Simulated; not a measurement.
# W2O4, r2SCAN: a self-consistent calculation at fixed positions

Program: an electronic-structure code (development build), plane waves with its own PAW datasets. The cell is a known structure type with other elements put in, at an estimated volume. It was generated, and needn't be a real material.

## Input

Lengths are in Å, energies in eV and positions fractional. Keys for the starting density, mixing and convergence are left out.

```yaml
crystal:
  lattice:
    - [4.72385627, 0.0, 0.0]
    - [0.0, 4.72385627, 0.0]
    - [0.0, 0.0, 3.10523484]
  atoms:
    - { symbol: W, position: [0.0, 0.0, 0.0], spin: 2.0 }
    - { symbol: W, position: [0.5, 0.5, 0.5], spin: 2.0 }
    - { symbol: O, position: [0.304, 0.304, 0.0] }
    - { symbol: O, position: [0.696, 0.696, 0.0] }
    - { symbol: O, position: [0.804, 0.196, 0.5] }
    - { symbol: O, position: [0.196, 0.804, 0.5] }
kpoints:
  mp_grid: { grid: [4, 4, 6], shift: [0.5, 0.5, 0.0] }
magnetization:
  spin_polarized: true
scf:
  occupations: { method: fermi_dirac }
hamiltonian:
  pseudopotentials: { kind: paw }
  xc: r2scan
basis:
  ecutwfc: 500
```

## Result

- Free energy: -23069.5820 eV per cell, -3844.9303 eV per atom (its zero depends on the PAW datasets)
- Energy extrapolated to zero smearing: -23069.5435 eV per cell
- Valence electrons: 52
- k-points at the start of the run: 12
- Spin: collinear
- Total spin moment of the cell: about 4.0 μB

Electrons near each atom are the smooth valence density's integral over a sphere (radii in Å: W 1.40, O 0.95). The spheres may overlap, only waves up to 11 Å⁻¹ are summed, and the values aren't ionic charges. The spin moments are the program's own, from other spheres that don't overlap.

| Atom | Electrons | Spin moment, μB |
|---|---|---|
| W 1 | 12.82 | 1.00 |
| W 2 | 12.82 | 1.00 |
| O 3 | 5.84 | 0.04 |
| O 4 | 5.84 | 0.04 |
| O 5 | 5.84 | 0.04 |
| O 6 | 5.84 | 0.04 |

Long-wave Fourier components of the smooth valence density, as its integral over the cell times exp(-iG·r), in electrons:

| h k l | d, Å | Re | Im |
|---|---|---|---|
| 1 1 0 | 3.340 | 18.2 | 0.00 |
| 1 -1 0 | 3.340 | 18.2 | 0.00 |
| 0 1 1 | 2.595 | 6.79 | 0.00 |
| 0 1 -1 | 2.595 | 6.79 | 0.00 |
| 1 0 1 | 2.595 | 6.79 | 0.00 |
| 1 0 -1 | 2.595 | 6.79 | 0.00 |
| 0 2 0 | 2.362 | -0.77 | 0.00 |
| 2 0 0 | 2.362 | -0.77 | 0.00 |
| 1 1 1 | 2.274 | -12.6 | 0.00 |
| 1 1 -1 | 2.274 | -12.6 | 0.00 |
| 1 -1 1 | 2.274 | 12.6 | 0.00 |
| 1 -1 -1 | 2.274 | 12.6 | 0.00 |
| 1 2 0 | 2.113 | 7.82 | 0.00 |
| 1 -2 0 | 2.113 | -7.82 | 0.00 |

This state isn't known to be the ground state.
